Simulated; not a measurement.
# O6Ag7NMn, revPBE: a self-consistent calculation at fixed positions

Program: an electronic-structure code (development build), plane waves with its own PAW datasets. The cell is a crystal's, with a point defect. It was generated, and needn't be a real material.

## Input

Lengths are in Å, energies in eV and positions fractional. Keys for the starting density, mixing and convergence are left out.

```yaml
crystal:
  lattice:
    - [0.066676, 4.886332, 5.021141]
    - [5.230301, -0.130794, 5.218611]
    - [5.135852, 4.989352, -0.036345]
  atoms:
    - { symbol: O, position: [0.25515, 0.26506, 0.243581] }
    - { symbol: Ag, position: [0.514727, 0.978895, 0.000534] }
    - { symbol: Ag, position: [0.491945, 0.003966, 0.518612] }
    - { symbol: Ag, position: [0.996481, 0.503508, 0.492316] }
    - { symbol: Ag, position: [0.9873, 0.502902, 0.019128] }
    - { symbol: Ag, position: [0.516154, 0.491654, 0.990452] }
    - { symbol: Ag, position: [0.994195, 0.990109, 0.518549] }
    - { symbol: O, position: [0.742457, 0.765344, 0.747799] }
    - { symbol: Ag, position: [0.513469, 0.495923, 0.491489] }
    - { symbol: O, position: [0.109358, 0.126837, 0.139183] }
    - { symbol: O, position: [0.62242, 0.125094, 0.110814] }
    - { symbol: O, position: [0.092506, 0.140345, 0.636581] }
    - { symbol: O, position: [0.124152, 0.619609, 0.117299] }
    - { symbol: "N", position: [0.996307, 0.986297, 0.006228] }
    - { symbol: Mn, position: [0.212498, 0.754323, 0.847216] }
kpoints:
  mp_grid: { grid: [3, 3, 3], shift: [0.5, 0.5, 0.5] }
magnetization:
  spin_polarized: false
scf:
  occupations: { method: fermi_dirac }
  lower_state_search: "off"
hamiltonian:
  pseudopotentials: { kind: paw }
  xc: revpbe
basis:
  ecutwfc: 420
```

## Result

- Free energy: -60847.2834 eV per cell, -4056.4856 eV per atom (its zero depends on the PAW datasets)
- Energy extrapolated to zero smearing: -60847.0822 eV per cell
- Valence electrons: 189
- k-points at the start of the run: 14
- Spin: not polarised

Electrons near each atom are the smooth valence density's integral over a sphere (radii in Å: O 0.95, Ag 1.40, N 1.02, Mn 1.40). The spheres may overlap, only waves up to 11 Å⁻¹ are summed, and the values aren't ionic charges.

| Atom | Electrons |
|---|---|
| O 1 | 5.34 |
| Ag 2 | 17.89 |
| Ag 3 | 17.86 |
| Ag 4 | 17.86 |
| Ag 5 | 18.03 |
| Ag 6 | 18.01 |
| Ag 7 | 17.93 |
| O 8 | 5.39 |
| Ag 9 | 17.79 |
| O 10 | 5.36 |
| O 11 | 5.38 |
| O 12 | 5.42 |
| O 13 | 5.73 |
| N 14 | 4.22 |
| Mn 15 | 15.52 |

Long-wave Fourier components of the smooth valence density, as its integral over the cell times exp(-iG·r), in electrons:

| h k l | d, Å | Re | Im |
|---|---|---|---|
| 0 1 0 | 6.046 | -4.73 | 7.63 |
| 0 0 1 | 5.902 | 3.92 | 4.69 |
| 1 1 1 | 5.840 | -0.03 | 21.4 |
| 1 0 0 | 5.742 | -0.60 | -13.2 |
| 0 1 1 | 5.148 | -32.5 | 15.8 |
| 1 1 0 | 5.132 | -9.53 | 1.80 |
| 1 0 1 | 4.999 | -11.6 | -5.04 |
| 1 2 1 | 3.692 | -11.2 | -3.41 |
| 0 1 -1 | 3.666 | 9.11 | 1.16 |
| 1 -1 0 | 3.594 | -11.7 | -4.01 |
| 1 0 -1 | 3.579 | -8.32 | -3.77 |
| 1 1 2 | 3.579 | -6.47 | 15.0 |
| 2 1 1 | 3.502 | 10.1 | -1.31 |
| 1 2 0 | 3.157 | -17.4 | 4.66 |

This state isn't known to be the ground state.
